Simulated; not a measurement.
# LaRh3B, PBE: a self-consistent calculation at fixed positions

Program: an electronic-structure code (development build), plane waves with its own PAW datasets. The cell is strained, with displaced atoms. It was generated, and needn't be a real material.

## Input

Lengths are in Å, energies in eV and positions fractional. Keys for the starting density, mixing and convergence are left out.

```yaml
crystal:
  lattice:
    - [4.195273, -0.160297, 0.042193]
    - [-0.160297, 4.381235, 0.093719]
    - [0.042193, 0.093719, 4.144257]
  atoms:
    - { symbol: La, position: [0.93652, 0.013695, 0.021933] }
    - { symbol: Rh, position: [0.993393, 0.501307, 0.542696] }
    - { symbol: Rh, position: [0.471723, 0.018957, 0.485276] }
    - { symbol: Rh, position: [0.525429, 0.498387, 0.967502] }
    - { symbol: B, position: [0.518708, 0.507731, 0.513652] }
kpoints:
  mp_grid: { grid: [4, 4, 4], shift: [0.0, 0.0, 0.5] }
magnetization:
  spin_polarized: false
scf:
  occupations: { method: fermi_dirac }
  lower_state_search: "off"
hamiltonian:
  pseudopotentials: { kind: paw }
  xc: pbe
basis:
  ecutwfc: 420
```

## Result

- Free energy: -25617.0512 eV per cell, -5123.4102 eV per atom (its zero depends on the PAW datasets)
- Energy extrapolated to zero smearing: -25616.9998 eV per cell
- Valence electrons: 65
- k-points at the start of the run: 32
- Spin: not polarised

Electrons near each atom are the smooth valence density's integral over a sphere (radii in Å: La 1.40, Rh 1.40, B 1.15). The spheres may overlap, only waves up to 11 Å⁻¹ are summed, and the values aren't ionic charges.

| Atom | Electrons |
|---|---|
| La 1 | 8.49 |
| Rh 2 | 16.55 |
| Rh 3 | 16.43 |
| Rh 4 | 16.66 |
| B 5 | 3.49 |

Long-wave Fourier components of the smooth valence density, as its integral over the cell times exp(-iG·r), in electrons:

| h k l | d, Å | Re | Im |
|---|---|---|---|
| 0 1 0 | 4.369 | -9.09 | -2.12 |
| 1 0 0 | 4.186 | -9.03 | 3.06 |
| 0 0 1 | 4.141 | -8.70 | 4.30 |
| 1 -1 0 | 3.143 | -5.51 | -3.78 |
| 0 1 1 | 3.075 | -5.62 | -6.19 |
| 1 0 1 | 2.978 | -5.62 | 5.48 |
| 0 1 -1 | 2.940 | -5.30 | 7.28 |
| 1 1 0 | 2.915 | -5.69 | -1.57 |
| 1 0 -1 | 2.911 | -4.75 | 3.35 |
| 1 -1 -1 | 2.522 | 27.2 | 2.95 |
| 1 -1 1 | 2.485 | 27.5 | 2.91 |
| 1 1 1 | 2.437 | 27.5 | 0.49 |
| 1 1 -1 | 2.333 | 25.1 | 0.31 |
| 0 2 0 | 2.184 | 25.1 | -2.18 |

This state isn't known to be the ground state.
